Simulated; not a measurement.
# AuPbTb, PBE: a self-consistent calculation at fixed positions

Program: an electronic-structure code (development build), plane waves with its own PAW datasets. The cell is strained, with displaced atoms. It was generated, and needn't be a real material.

## Input

Lengths are in Å, energies in eV and positions fractional. Keys for the starting density, mixing and convergence are left out.

```yaml
crystal:
  lattice:
    - [0.092461, 3.602926, 3.424439]
    - [3.426301, 0.210978, 3.305921]
    - [3.4437, 3.501809, 0.193578]
  atoms:
    - { symbol: Au, position: [0.251077, 0.24882, 0.201142] }
    - { symbol: Pb, position: [0.043881, 0.954258, 0.922958] }
    - { symbol: Tb, position: [0.4834, 0.526311, 0.537783] }
kpoints:
  mp_grid: { grid: [5, 5, 5], shift: [0.0, 0.5, 0.5] }
magnetization:
  spin_polarized: false
scf:
  occupations: { method: fermi_dirac }
  lower_state_search: "off"
hamiltonian:
  pseudopotentials: { kind: paw }
  xc: pbe
basis:
  ecutwfc: 420
```

## Result

- Free energy: -34994.4062 eV per cell, -11664.8021 eV per atom (its zero depends on the PAW datasets)
- Energy extrapolated to zero smearing: -34993.9952 eV per cell
- Valence electrons: 52
- k-points at the start of the run: 63
- Spin: not polarised

Electrons near each atom are the smooth valence density's integral over a sphere (radii in Å: Au 1.40, Pb 1.40, Tb 1.40). The spheres may overlap, only waves up to 11 Å⁻¹ are summed, and the values aren't ionic charges.

| Atom | Electrons |
|---|---|
| Au 1 | 18.16 |
| Pb 2 | 12.26 |
| Tb 3 | 17.13 |

Long-wave Fourier components of the smooth valence density, as its integral over the cell times exp(-iG·r), in electrons:

| h k l | d, Å | Re | Im |
|---|---|---|---|
| 1 1 1 | 4.076 | -9.37 | 22.6 |
| 1 0 0 | 3.933 | -4.78 | -18.2 |
| 0 0 1 | 3.772 | -0.76 | -5.73 |
| 0 1 0 | 3.751 | -4.40 | -8.98 |
| 1 0 1 | 3.434 | 8.59 | -3.81 |
| 0 1 1 | 3.387 | 5.38 | -3.17 |
| 1 1 0 | 3.257 | 7.93 | -0.68 |
| 2 1 1 | 2.481 | 24.7 | 2.20 |
| 1 1 2 | 2.449 | 19.3 | 5.27 |
| 1 -1 0 | 2.375 | 22.9 | -0.57 |
| 1 2 1 | 2.372 | 21.0 | 2.46 |
| 1 0 -1 | 2.324 | 20.9 | -3.33 |
| 0 1 -1 | 2.261 | 22.1 | -2.88 |
| 2 1 2 | 2.137 | 0.37 | 0.33 |

This state isn't known to be the ground state.
